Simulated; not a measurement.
# Br2Ba2H2, PBEsol: a self-consistent calculation at fixed positions

Program: an electronic-structure code (development build), plane waves with its own PAW datasets. The cell is strained, with displaced atoms. It was generated, and needn't be a real material.

## Input

Lengths are in Å, energies in eV and positions fractional. Keys for the starting density, mixing and convergence are left out.

```yaml
crystal:
  lattice:
    - [4.531708, 0.024776, 0.013891]
    - [0.024776, 4.592881, -0.043725]
    - [0.022651, -0.071298, 7.372655]
  atoms:
    - { symbol: Br, position: [0.182882, 0.21895, 0.695408] }
    - { symbol: Br, position: [0.751495, 0.703432, 0.306414] }
    - { symbol: Ba, position: [0.215899, 0.255408, 0.203348] }
    - { symbol: Ba, position: [0.744414, 0.717773, 0.776016] }
    - { symbol: H, position: [0.715286, 0.249966, 0.991105] }
    - { symbol: H, position: [0.235182, 0.741813, 0.998416] }
kpoints:
  mp_grid: { grid: [4, 4, 3], shift: [0.5, 0.0, 0.5] }
magnetization:
  spin_polarized: false
scf:
  occupations: { method: fermi_dirac }
hamiltonian:
  pseudopotentials: { kind: paw }
  xc: pbesol
basis:
  ecutwfc: 420
```

## Result

- Free energy: -17237.7058 eV per cell, -2872.9510 eV per atom (its zero depends on the PAW datasets)
- Energy extrapolated to zero smearing: -17237.7058 eV per cell
- Valence electrons: 36
- k-points at the start of the run: 24
- Spin: not polarised

Electrons near each atom are the smooth valence density's integral over a sphere (radii in Å: Br 1.40, Ba 1.40, H 0.66). The spheres may overlap, only waves up to 11 Å⁻¹ are summed, and the values aren't ionic charges.

| Atom | Electrons |
|---|---|
| Br 1 | 6.12 |
| Br 2 | 6.12 |
| Ba 3 | 7.34 |
| Ba 4 | 7.34 |
| H 5 | 0.60 |
| H 6 | 0.60 |

Long-wave Fourier components of the smooth valence density, as the integral over the cell of the density times exp(-iG·r), in electrons:

| h k l | d, Å | Re | Im |
|---|---|---|---|
| 0 0 1 | 7.372 | 1.61 | 0.33 |
| 0 1 0 | 4.592 | -1.93 | -0.24 |
| 1 0 0 | 4.531 | 2.98 | 0.55 |
| 0 1 -1 | 3.932 | 1.89 | -1.77 |
| 1 0 1 | 3.871 | -2.61 | -0.42 |
| 0 1 1 | 3.864 | -2.06 | 0.42 |
| 1 0 -1 | 3.850 | 1.66 | -1.17 |
| 0 0 2 | 3.686 | -12.5 | -0.91 |
| 1 1 0 | 3.243 | -11.9 | -4.16 |
| 1 -1 0 | 3.208 | 12.1 | -0.15 |
| 1 1 -1 | 2.979 | 0.87 | 0.47 |
| 1 -1 1 | 2.961 | -2.06 | 0.19 |
| 1 1 1 | 2.959 | 2.84 | 1.20 |
| 1 -1 -1 | 2.922 | -1.93 | -0.15 |

This state isn't known to be the ground state.
